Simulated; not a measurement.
# As2Mn2Os2, PBE: a self-consistent calculation at fixed positions

Program: an electronic-structure code (development build), plane waves with its own PAW datasets. The cell is a known structure type with other elements put in, then strained and with its atoms displaced. It was generated, and needn't be a real material.

## Input

Lengths are in Å, energies in eV and positions fractional. Keys for the starting density, mixing and convergence are left out.

```yaml
crystal:
  lattice:
    - [3.73321, 0.004461, 0.001634]
    - [0.004461, 3.733969, 0.002515]
    - [0.002995, 0.004609, 6.837135]
  atoms:
    - { symbol: As, position: [0.991267, 0.505165, 0.164407] }
    - { symbol: As, position: [0.507242, 0.968436, 0.784878] }
    - { symbol: Mn, position: [0.037568, 0.975564, 0.02266] }
    - { symbol: Mn, position: [0.480351, 0.474138, 0.005992] }
    - { symbol: Os, position: [0.964797, 0.504872, 0.631871] }
    - { symbol: Os, position: [0.460076, 0.029013, 0.372003] }
kpoints:
  mp_grid: { grid: [5, 5, 3], shift: [0.5, 0.5, 0.0] }
magnetization:
  spin_polarized: false
scf:
  occupations: { method: cold, width: 0.0172 }
  lower_state_search: "off"
hamiltonian:
  pseudopotentials: { kind: paw }
  xc: pbe
basis:
  ecutwfc: 420
```

## Result

- Free energy: -40272.1903 eV per cell, -6712.0317 eV per atom (its zero depends on the PAW datasets)
- Energy extrapolated to zero smearing: -40272.1900 eV per cell
- Valence electrons: 92
- k-points at the start of the run: 38
- Spin: not polarised

Electrons near each atom are the smooth valence density's integral over a sphere (radii in Å: As 1.40, Mn 1.40, Os 1.40). The spheres may overlap, only waves up to 11 Å⁻¹ are summed, and the values aren't ionic charges.

| Atom | Electrons |
|---|---|
| As 1 | 15.17 |
| As 2 | 14.38 |
| Mn 3 | 15.48 |
| Mn 4 | 15.36 |
| Os 5 | 14.37 |
| Os 6 | 14.31 |

Long-wave Fourier components of the smooth valence density, as its integral over the cell times exp(-iG·r), in electrons:

| h k l | d, Å | Re | Im |
|---|---|---|---|
| 0 0 1 | 6.837 | 18.1 | -0.67 |
| 0 1 0 | 3.734 | -0.42 | 0.87 |
| 1 0 0 | 3.733 | -0.13 | -3.40 |
| 0 0 2 | 3.419 | 5.95 | -8.99 |
| 0 1 1 | 3.279 | -6.41 | 5.39 |
| 1 0 1 | 3.278 | -0.84 | -9.87 |
| 1 0 -1 | 3.275 | 6.70 | 3.26 |
| 0 1 -1 | 3.275 | -0.24 | -2.25 |
| 1 1 0 | 2.643 | -14.9 | -1.69 |
| 1 -1 0 | 2.637 | -14.2 | -7.89 |
| 0 1 2 | 2.523 | -2.24 | 22.4 |
| 1 0 2 | 2.522 | 5.94 | -31.6 |
| 1 0 -2 | 2.520 | -0.06 | 23.7 |
| 0 1 -2 | 2.520 | -5.04 | -25.9 |

This state isn't known to be the ground state.
